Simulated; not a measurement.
# Ge2Li2Al2, HSE06: a self-consistent calculation at fixed positions

Program: an electronic-structure code (development build), plane waves with its own PAW datasets. The cell is strained, with displaced atoms. It was generated, and needn't be a real material.

## Input

Lengths are in Å, energies in eV and positions fractional. Keys for the starting density, mixing and convergence are left out.

```yaml
crystal:
  lattice:
    - [-2.958732, -0.034991, 3.092288]
    - [2.853286, 0.009117, 2.986841]
    - [0.044108, 5.969312, -0.025874]
  atoms:
    - { symbol: Ge, position: [0.000526, 0.996653, 0.521919] }
    - { symbol: Ge, position: [0.524846, 0.5073, 0.993295] }
    - { symbol: Li, position: [0.000393, 0.507935, 0.738968] }
    - { symbol: Li, position: [0.505838, 0.003284, 0.226107] }
    - { symbol: Al, position: [0.985649, 0.507099, 0.258538] }
    - { symbol: Al, position: [0.507585, 0.954451, 0.777471] }
kpoints:
  mp_grid: { grid: [3, 3, 2], shift: [0, 0, 0] }
magnetization:
  spin_polarized: false
scf:
  occupations: { method: fermi_dirac, width: 0.0307 }
hamiltonian:
  pseudopotentials: { kind: paw }
  xc: hse06
basis:
  ecutwfc: 420
```

## Result

The hybrid ran on the mesh above. Its free energy and density were then corrected to a 4×4×3 mesh, by adding the change that a PBE run showed between the two meshes.

- Free energy: -10078.2520 eV per cell, -1679.7087 eV per atom (its zero depends on the PAW datasets)
- Valence electrons: 40
- k-points at the start of the run: 10
- Spin: not polarised

Electrons near each atom are the smooth valence density's integral over a sphere (radii in Å: Ge 1.40, Li 1.40, Al 1.40). The spheres may overlap, only waves up to 11 Å⁻¹ are summed, and the values aren't ionic charges.

| Atom | Electrons |
|---|---|
| Ge 1 | 13.15 |
| Ge 2 | 13.31 |
| Li 3 | 3.02 |
| Li 4 | 2.91 |
| Al 5 | 2.04 |
| Al 6 | 2.24 |

Long-wave Fourier components of the smooth valence density, as the integral over the cell of the density times exp(-iG·r), in electrons:

| h k l | d, Å | Re | Im |
|---|---|---|---|
| 0 0 1 | 5.969 | 0.52 | 2.28 |
| 1 0 0 | 4.275 | 0.13 | 2.02 |
| 0 1 0 | 4.127 | -0.06 | 1.25 |
| 1 0 -1 | 3.503 | -21.6 | -1.68 |
| 1 0 1 | 3.449 | -21.4 | 5.10 |
| 0 1 1 | 3.402 | -20.5 | -1.16 |
| 0 1 -1 | 3.386 | -19.7 | 1.75 |
| 1 1 0 | 3.038 | 14.7 | -1.75 |
| 0 0 2 | 2.984 | 14.5 | -2.44 |
| 1 -1 0 | 2.904 | 14.6 | -1.26 |
| 1 1 -1 | 2.716 | -0.38 | -3.67 |
| 1 1 1 | 2.699 | -0.14 | -0.42 |
| 1 -1 -1 | 2.627 | -0.19 | -2.34 |
| 1 -1 1 | 2.597 | -0.03 | 0.87 |

This state isn't known to be the ground state.
